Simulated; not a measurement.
# BiTlCs2Br6, a composed functional: a self-consistent calculation at fixed positions

Program: an electronic-structure code (development build), plane waves with its own PAW datasets. The cell is a known structure type with other elements put in, then strained and with its atoms displaced. It was generated, and needn't be a real material.

## Input

Lengths are in Å, energies in eV and positions fractional. Keys for the starting density, mixing and convergence are left out.

```yaml
crystal:
  lattice:
    - [0.006279, 5.777104, 5.764517]
    - [5.807161, 0.009893, 5.760903]
    - [5.800597, 5.766926, 0.016458]
  atoms:
    - { symbol: Bi, position: [0.929412, 0.988606, 0.097771] }
    - { symbol: Tl, position: [0.494631, 0.499097, 0.512399] }
    - { symbol: Cs, position: [0.307495, 0.24781, 0.215579] }
    - { symbol: Cs, position: [0.714388, 0.812093, 0.725702] }
    - { symbol: Br, position: [0.267506, 0.760129, 0.252443] }
    - { symbol: Br, position: [0.247998, 0.721084, 0.767462] }
    - { symbol: Br, position: [0.74738, 0.318473, 0.69288] }
    - { symbol: Br, position: [0.724551, 0.24696, 0.26523] }
    - { symbol: Br, position: [0.217831, 0.263732, 0.768899] }
    - { symbol: Br, position: [0.795344, 0.722842, 0.220117] }
kpoints:
  mp_grid: { grid: [3, 3, 3], shift: [0.5, 0.0, 0.5] }
magnetization:
  spin_polarized: false
scf:
  occupations: { method: gaussian, width: 0.0358 }
  lower_state_search: "off"
hamiltonian:
  pseudopotentials: { kind: paw }
  xc: { exchange: r2scan, correlation: pbe }
basis:
  ecutwfc: 500
```

## Result

- Free energy: -52002.5124 eV per cell, -5200.2512 eV per atom (its zero depends on the PAW datasets)
- Energy extrapolated to zero smearing: -52002.5124 eV per cell
- Valence electrons: 88
- k-points at the start of the run: 14
- Spin: not polarised

Electrons near each atom are the smooth valence density's integral over a sphere (radii in Å: Bi 1.40, Tl 1.40, Cs 1.40, Br 1.40). The spheres may overlap, only waves up to 11 Å⁻¹ are summed, and the values aren't ionic charges.

| Atom | Electrons |
|---|---|
| Bi 1 | 12.77 |
| Tl 2 | 11.35 |
| Cs 3 | 6.68 |
| Cs 4 | 6.68 |
| Br 5 | 6.09 |
| Br 6 | 6.13 |
| Br 7 | 6.18 |
| Br 8 | 6.23 |
| Br 9 | 6.10 |
| Br 10 | 6.24 |

Long-wave Fourier components of the smooth valence density, as its integral over the cell times exp(-iG·r), in electrons:

| h k l | d, Å | Re | Im |
|---|---|---|---|
| 1 1 1 | 6.680 | 1.06 | -0.78 |
| 1 0 0 | 6.670 | -2.34 | 4.82 |
| 0 1 0 | 6.665 | -0.40 | 0.65 |
| 0 0 1 | 6.654 | -0.58 | -6.27 |
| 0 1 1 | 5.801 | 19.5 | -6.96 |
| 1 0 1 | 5.767 | 21.9 | -5.52 |
| 1 1 0 | 5.754 | 19.5 | 8.35 |
| 1 -1 0 | 4.090 | 17.7 | 2.69 |
| 1 2 1 | 4.090 | 18.9 | -8.48 |
| 1 1 2 | 4.090 | 17.2 | -6.22 |
| 1 0 -1 | 4.081 | 14.3 | 4.49 |
| 2 1 1 | 4.081 | 18.6 | 5.13 |
| 0 1 -1 | 4.066 | 17.6 | 8.76 |
| 1 2 2 | 3.497 | -1.61 | -4.79 |

This state isn't known to be the ground state.
